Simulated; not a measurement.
# La2Se2O2Pt2S, a composed functional: a self-consistent calculation at fixed positions

Program: an electronic-structure code (development build), plane waves with its own PAW datasets. The cell is a crystal's, with a point defect. It was generated, and needn't be a real material.

## Input

Lengths are in Å, energies in eV and positions fractional. Keys for the starting density, mixing and convergence are left out.

```yaml
crystal:
  lattice:
    - [4.13071, -0.060985, -0.015844]
    - [-0.060985, 4.307357, -0.027061]
    - [-0.035306, -0.060304, 9.416685]
  atoms:
    - { symbol: La, position: [0.316483, 0.297336, 0.143527] }
    - { symbol: La, position: [0.77581, 0.711433, 0.877451] }
    - { symbol: Se, position: [0.220029, 0.26961, 0.690964] }
    - { symbol: Se, position: [0.759554, 0.771121, 0.311584] }
    - { symbol: O, position: [0.745504, 0.190969, 0.02564] }
    - { symbol: O, position: [0.252598, 0.729581, 0.964897] }
    - { symbol: Pt, position: [0.793001, 0.208061, 0.497796] }
    - { symbol: Pt, position: [0.194321, 0.763574, 0.506762] }
    - { symbol: S, position: [0.589611, 0.887137, 0.62256] }
kpoints:
  mp_grid: { grid: [4, 4, 2], shift: [0.5, 0.5, 0.5] }
magnetization:
  spin_polarized: false
scf:
  occupations: { method: fermi_dirac, width: 0.119 }
  lower_state_search: "off"
hamiltonian:
  pseudopotentials: { kind: paw }
  xc: { exchange: rpw86, correlation: pbe }
basis:
  ecutwfc: 420
```

## Result

- Free energy: -50888.5649 eV per cell, -5654.2850 eV per atom (its zero depends on the PAW datasets)
- Energy extrapolated to zero smearing: -50888.4755 eV per cell
- Valence electrons: 108
- k-points at the start of the run: 16
- Spin: not polarised

Electrons near each atom are the smooth valence density's integral over a sphere (radii in Å: La 1.40, Se 1.40, O 0.95, Pt 1.40, S 1.32). The spheres may overlap, only waves up to 11 Å⁻¹ are summed, and the values aren't ionic charges.

| Atom | Electrons |
|---|---|
| La 1 | 8.24 |
| La 2 | 8.44 |
| Se 3 | 15.18 |
| Se 4 | 15.16 |
| O 5 | 5.69 |
| O 6 | 5.73 |
| Pt 7 | 17.45 |
| Pt 8 | 17.45 |
| S 9 | 6.65 |

Long-wave Fourier components of the smooth valence density, as its integral over the cell times exp(-iG·r), in electrons:

| h k l | d, Å | Re | Im |
|---|---|---|---|
| 0 0 1 | 9.416 | -24.7 | 3.90 |
| 0 0 2 | 4.708 | 18.2 | -3.90 |
| 0 1 0 | 4.306 | 5.78 | 3.60 |
| 1 0 0 | 4.129 | 6.46 | 3.12 |
| 0 1 -1 | 3.935 | -18.0 | -0.30 |
| 0 1 1 | 3.897 | 3.12 | -2.56 |
| 1 0 -1 | 3.793 | -24.0 | -2.93 |
| 1 0 1 | 3.771 | 8.45 | 0.94 |
| 0 1 -2 | 3.198 | 29.5 | 2.49 |
| 0 1 2 | 3.157 | -18.6 | 0.93 |
| 0 0 3 | 3.139 | 0.74 | 4.69 |
| 1 0 -2 | 3.117 | 24.3 | -1.94 |
| 1 0 2 | 3.092 | -14.3 | 4.92 |
| 1 -1 0 | 3.024 | 0.29 | 7.80 |

This state isn't known to be the ground state.
